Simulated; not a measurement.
# Na2Fe2Se6, r2SCAN: a self-consistent calculation at fixed positions

Program: an electronic-structure code (development build), plane waves with its own PAW datasets. The cell is a known structure type with other elements put in, at an estimated volume. It was generated, and needn't be a real material.

## Input

Lengths are in Å, energies in eV and positions fractional. Keys for the starting density, mixing and convergence are left out.

```yaml
crystal:
  lattice:
    - [3.778542, 0.0, 0.0]
    - [1.889271, -6.146781, 0.0]
    - [0.0, 0.0, -8.982006]
  atoms:
    - { symbol: Na, position: [0.7457, 0.5086, 0.75] }
    - { symbol: Na, position: [0.2543, 0.4914, 0.25] }
    - { symbol: Fe, position: [0.0, 0.0, 0.0] }
    - { symbol: Fe, position: [0.0, 0.0, 0.5] }
    - { symbol: Se, position: [0.0842, 0.8316, 0.75] }
    - { symbol: Se, position: [0.9158, 0.1684, 0.25] }
    - { symbol: Se, position: [0.6278, 0.7444, 0.0563] }
    - { symbol: Se, position: [0.3722, 0.2556, 0.5563] }
    - { symbol: Se, position: [0.3722, 0.2556, 0.9437] }
    - { symbol: Se, position: [0.6278, 0.7444, 0.4437] }
kpoints:
  mp_grid: { grid: [5, 3, 2], shift: [0.5, 0.0, 0.5] }
magnetization:
  spin_polarized: false
scf:
  occupations: { method: fermi_dirac }
  lower_state_search: "off"
hamiltonian:
  pseudopotentials: { kind: paw }
  xc: r2scan
basis:
  ecutwfc: 500
```

## Result

- Free energy: -44820.1299 eV per cell, -4482.0130 eV per atom (its zero depends on the PAW datasets)
- Energy extrapolated to zero smearing: -44819.9898 eV per cell
- Valence electrons: 146
- k-points at the start of the run: 8
- Spin: not polarised

Electrons near each atom are the smooth valence density's integral over a sphere (radii in Å: Na 1.40, Fe 1.40, Se 1.40). The spheres may overlap, only waves up to 11 Å⁻¹ are summed, and the values aren't ionic charges.

| Atom | Electrons |
|---|---|
| Na 1 | 8.38 |
| Na 2 | 8.38 |
| Fe 3 | 15.64 |
| Fe 4 | 15.64 |
| Se 5 | 14.94 |
| Se 6 | 14.94 |
| Se 7 | 14.90 |
| Se 8 | 14.90 |
| Se 9 | 14.90 |
| Se 10 | 14.90 |

Long-wave Fourier components of the smooth valence density, as its integral over the cell times exp(-iG·r), in electrons:

| h k l | d, Å | Re | Im |
|---|---|---|---|
| 0 1 0 | 6.147 | 25.0 | 0.00 |
| 0 1 1 | 5.073 | -5.79 | 0.00 |
| 0 1 -1 | 5.073 | 5.79 | 0.00 |
| 0 0 2 | 4.491 | 25.6 | 0.00 |
| 0 1 2 | 3.626 | 26.1 | 0.00 |
| 0 1 -2 | 3.626 | 26.1 | 0.00 |
| 1 0 0 | 3.612 | 11.9 | 0.00 |
| 1 1 0 | 3.612 | 11.9 | 0.00 |
| 1 0 1 | 3.351 | 9.52 | 0.00 |
| 1 0 -1 | 3.351 | -9.52 | 0.00 |
| 1 1 1 | 3.351 | -9.52 | 0.00 |
| 1 1 -1 | 3.351 | 9.52 | 0.00 |
| 0 2 0 | 3.073 | -18.9 | 0.00 |
| 0 2 1 | 2.908 | -17.6 | 0.00 |

This state isn't known to be the ground state.
